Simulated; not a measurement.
# Sn4Ni3, r2SCAN: a self-consistent calculation at fixed positions

Program: an electronic-structure code (development build), plane waves with its own PAW datasets. The cell matches entry 1522613 of the Crystallography Open Database, at 0.978 times its volume per atom.

## Input

Lengths are in Å, energies in eV and positions fractional. Keys for the starting density, mixing and convergence are left out.

```yaml
crystal:
  lattice:
    - [6.05548718, 2.01270496, 0.0]
    - [6.05548718, -2.01270496, 0.0]
    - [1.34251143, 0.0, -4.999847]
  atoms:
    - { symbol: Sn, position: [0.428, 0.428, 0.325], spin: 0.0 }
    - { symbol: Sn, position: [0.572, 0.572, 0.675], spin: 0.0 }
    - { symbol: Ni, position: [0.0, 0.0, 0.0], spin: 2.0 }
    - { symbol: Sn, position: [0.18, 0.18, 0.2], spin: 0.0 }
    - { symbol: Sn, position: [0.82, 0.82, 0.8], spin: 0.0 }
    - { symbol: Ni, position: [0.22, 0.22, 0.65], spin: 2.0 }
    - { symbol: Ni, position: [0.78, 0.78, 0.35], spin: 2.0 }
kpoints:
  mp_grid: { grid: [5, 5, 4], shift: [0.0, 0.0, 0.0] }
magnetization:
  spin_polarized: true
scf:
  occupations: { method: fermi_dirac }
hamiltonian:
  pseudopotentials: { kind: paw }
  xc: r2scan
basis:
  ecutwfc: 500
```

## Result

- Free energy: -41691.2767 eV per cell, -5955.8967 eV per atom (its zero depends on the PAW datasets)
- Energy extrapolated to zero smearing: -41691.2256 eV per cell
- Valence electrons: 110
- k-points at the start of the run: 33
- Spin: collinear, with every site's spin moment under 0.01 μB

Electrons near each atom are the smooth valence density's integral over a sphere (radii in Å: Sn 1.40, Ni 1.38). The spheres may overlap, only waves up to 11 Å⁻¹ are summed, and the values aren't ionic charges.

| Atom | Electrons |
|---|---|
| Sn 1 | 12.41 |
| Sn 2 | 12.41 |
| Ni 3 | 17.71 |
| Sn 4 | 12.44 |
| Sn 5 | 12.44 |
| Ni 6 | 17.99 |
| Ni 7 | 17.99 |

Long-wave Fourier components of the smooth valence density, as its integral over the cell times exp(-iG·r), in electrons:

| h k l | d, Å | Re | Im |
|---|---|---|---|
| 1 1 0 | 5.848 | -14.7 | 0.00 |
| 0 0 1 | 5.000 | -6.07 | 0.00 |
| 1 1 1 | 4.406 | 31.5 | 0.00 |
| 0 1 0 | 3.806 | 11.5 | 0.00 |
| 1 0 0 | 3.806 | 11.5 | 0.00 |
| 1 1 -1 | 3.391 | 13.6 | 0.00 |
| 0 1 1 | 3.160 | 21.2 | 0.00 |
| 1 0 1 | 3.160 | 21.2 | 0.00 |
| 2 2 0 | 2.924 | 26.5 | 0.00 |
| 0 1 -1 | 2.912 | 17.5 | 0.00 |
| 1 0 -1 | 2.912 | 17.5 | 0.00 |
| 2 2 1 | 2.869 | 16.0 | 0.00 |
| 1 2 0 | 2.801 | -19.1 | 0.00 |
| 2 1 0 | 2.801 | -19.1 | 0.00 |

This state isn't known to be the ground state.
